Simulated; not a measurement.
# Li4Cl8Cr2, LDA: a self-consistent calculation at fixed positions

Program: an electronic-structure code (development build), plane waves with its own PAW datasets. The cell is a known structure type with other elements put in, at an estimated volume. It was generated, and needn't be a real material.

## Input

Lengths are in Å, energies in eV and positions fractional. Keys for the starting density, mixing and convergence are left out.

```yaml
crystal:
  lattice:
    - [3.773889, 0.0, 0.0]
    - [0.0, 11.099869, 0.0]
    - [-0.286745, 0.0, 6.660937]
  atoms:
    - { symbol: Li, position: [0.5153, 0.179, 0.4035] }
    - { symbol: Li, position: [0.4847, 0.679, 0.0965] }
    - { symbol: Li, position: [0.4847, 0.821, 0.5965] }
    - { symbol: Li, position: [0.5153, 0.321, 0.9035] }
    - { symbol: Cl, position: [0.0064, 0.1963, 0.121] }
    - { symbol: Cl, position: [0.9936, 0.6963, 0.379] }
    - { symbol: Cl, position: [0.9936, 0.8037, 0.879] }
    - { symbol: Cl, position: [0.0064, 0.3037, 0.621] }
    - { symbol: Cr, position: [0.0, 0.0, 0.0] }
    - { symbol: Cr, position: [0.0, 0.5, 0.5] }
    - { symbol: Cl, position: [0.4433, 0.9528, 0.2479] }
    - { symbol: Cl, position: [0.5567, 0.4528, 0.2521] }
    - { symbol: Cl, position: [0.5567, 0.0472, 0.7521] }
    - { symbol: Cl, position: [0.4433, 0.5472, 0.7479] }
kpoints:
  mp_grid: { grid: [5, 2, 3], shift: [0.5, 0.0, 0.0] }
magnetization:
  spin_polarized: false
scf:
  occupations: { method: fermi_dirac }
  lower_state_search: "off"
hamiltonian:
  pseudopotentials: { kind: paw }
  xc: lda
basis:
  ecutwfc: 420
```

## Result

- Free energy: -15820.2411 eV per cell, -1130.0172 eV per atom (its zero depends on the PAW datasets)
- Energy extrapolated to zero smearing: -15819.8955 eV per cell
- Valence electrons: 96
- k-points at the start of the run: 16
- Spin: not polarised

Electrons near each atom are the smooth valence density's integral over a sphere (radii in Å: Li 1.40, Cl 1.28, Cr 1.40). The spheres may overlap, only waves up to 11 Å⁻¹ are summed, and the values aren't ionic charges.

| Atom | Electrons |
|---|---|
| Li 1 | 2.43 |
| Li 2 | 2.43 |
| Li 3 | 2.43 |
| Li 4 | 2.43 |
| Cl 5 | 6.24 |
| Cl 6 | 6.24 |
| Cl 7 | 6.24 |
| Cl 8 | 6.24 |
| Cr 9 | 13.30 |
| Cr 10 | 13.30 |
| Cl 11 | 6.20 |
| Cl 12 | 6.20 |
| Cl 13 | 6.20 |
| Cl 14 | 6.20 |

Long-wave Fourier components of the smooth valence density, as its integral over the cell times exp(-iG·r), in electrons:

| h k l | d, Å | Re | Im |
|---|---|---|---|
| 0 1 1 | 5.712 | 27.0 | 0.00 |
| 0 1 -1 | 5.712 | 27.0 | 0.00 |
| 0 2 0 | 5.550 | 19.4 | 0.00 |
| 0 2 1 | 4.264 | -1.24 | 0.00 |
| 0 2 -1 | 4.264 | 1.24 | 0.00 |
| 1 0 0 | 3.770 | 14.4 | 0.00 |
| 1 1 0 | 3.570 | 1.80 | 0.00 |
| 1 -1 0 | 3.570 | -1.80 | 0.00 |
| 0 0 2 | 3.330 | 7.23 | 0.00 |
| 0 3 1 | 3.235 | 16.0 | 0.00 |
| 0 3 -1 | 3.235 | 16.0 | 0.00 |
| 1 1 -1 | 3.201 | 30.7 | 0.00 |
| 1 -1 -1 | 3.201 | 30.7 | 0.00 |
| 0 1 2 | 3.190 | -8.00 | 0.00 |

This state isn't known to be the ground state.
